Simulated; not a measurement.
# SrO, r2SCAN: a self-consistent calculation at fixed positions

Program: an electronic-structure code (development build), plane waves with its own PAW datasets. The cell is a known structure type with other elements put in, at an estimated volume. It was generated, and needn't be a real material.

## Input

Lengths are in Å, energies in eV and positions fractional. Keys for the starting density, mixing and convergence are left out.

```yaml
crystal:
  lattice:
    - [0.0, 2.621002, 2.621002]
    - [2.621002, 0.0, 2.621002]
    - [2.621002, 2.621002, 0.0]
  atoms:
    - { symbol: Sr, position: [0.0, 0.0, 0.0] }
    - { symbol: O, position: [0.5, 0.5, 0.5] }
kpoints:
  mp_grid: { grid: [6, 6, 6], shift: [0.0, 0.0, 0.0] }
magnetization:
  spin_polarized: false
scf:
  occupations: { method: fermi_dirac }
  lower_state_search: "off"
hamiltonian:
  pseudopotentials: { kind: paw }
  xc: r2scan
basis:
  ecutwfc: 500
```

## Result

- Free energy: -4127.0336 eV per cell, -2063.5168 eV per atom (its zero depends on the PAW datasets)
- Energy extrapolated to zero smearing: -4127.0336 eV per cell
- Valence electrons: 16
- k-points at the start of the run: 16
- Spin: not polarised

Electrons near each atom are the smooth valence density's integral over a sphere (radii in Å: Sr 1.40, O 0.95). The spheres may overlap, only waves up to 11 Å⁻¹ are summed, and the values aren't ionic charges.

| Atom | Electrons |
|---|---|
| Sr 1 | 8.08 |
| O 2 | 5.64 |

Long-wave Fourier components of the smooth valence density, as its integral over the cell times exp(-iG·r), in electrons:

| h k l | d, Å | Re | Im |
|---|---|---|---|
| 0 0 1 | 3.026 | 0.06 | 0.00 |
| 0 1 0 | 3.026 | 0.06 | 0.00 |
| 1 0 0 | 3.026 | 0.06 | 0.00 |
| 1 1 1 | 3.026 | 0.06 | 0.00 |
| 0 1 1 | 2.621 | 8.11 | 0.00 |
| 1 0 1 | 2.621 | 8.11 | 0.00 |
| 1 1 0 | 2.621 | 8.11 | 0.00 |
| 0 1 -1 | 1.853 | 4.49 | 0.00 |
| 1 0 -1 | 1.853 | 4.49 | 0.00 |
| 1 1 2 | 1.853 | 4.49 | 0.00 |
| 1 2 1 | 1.853 | 4.49 | 0.00 |
| 1 -1 0 | 1.853 | 4.49 | 0.00 |
| 2 1 1 | 1.853 | 4.49 | 0.00 |
| 0 1 2 | 1.581 | -0.90 | 0.00 |

This state isn't known to be the ground state.
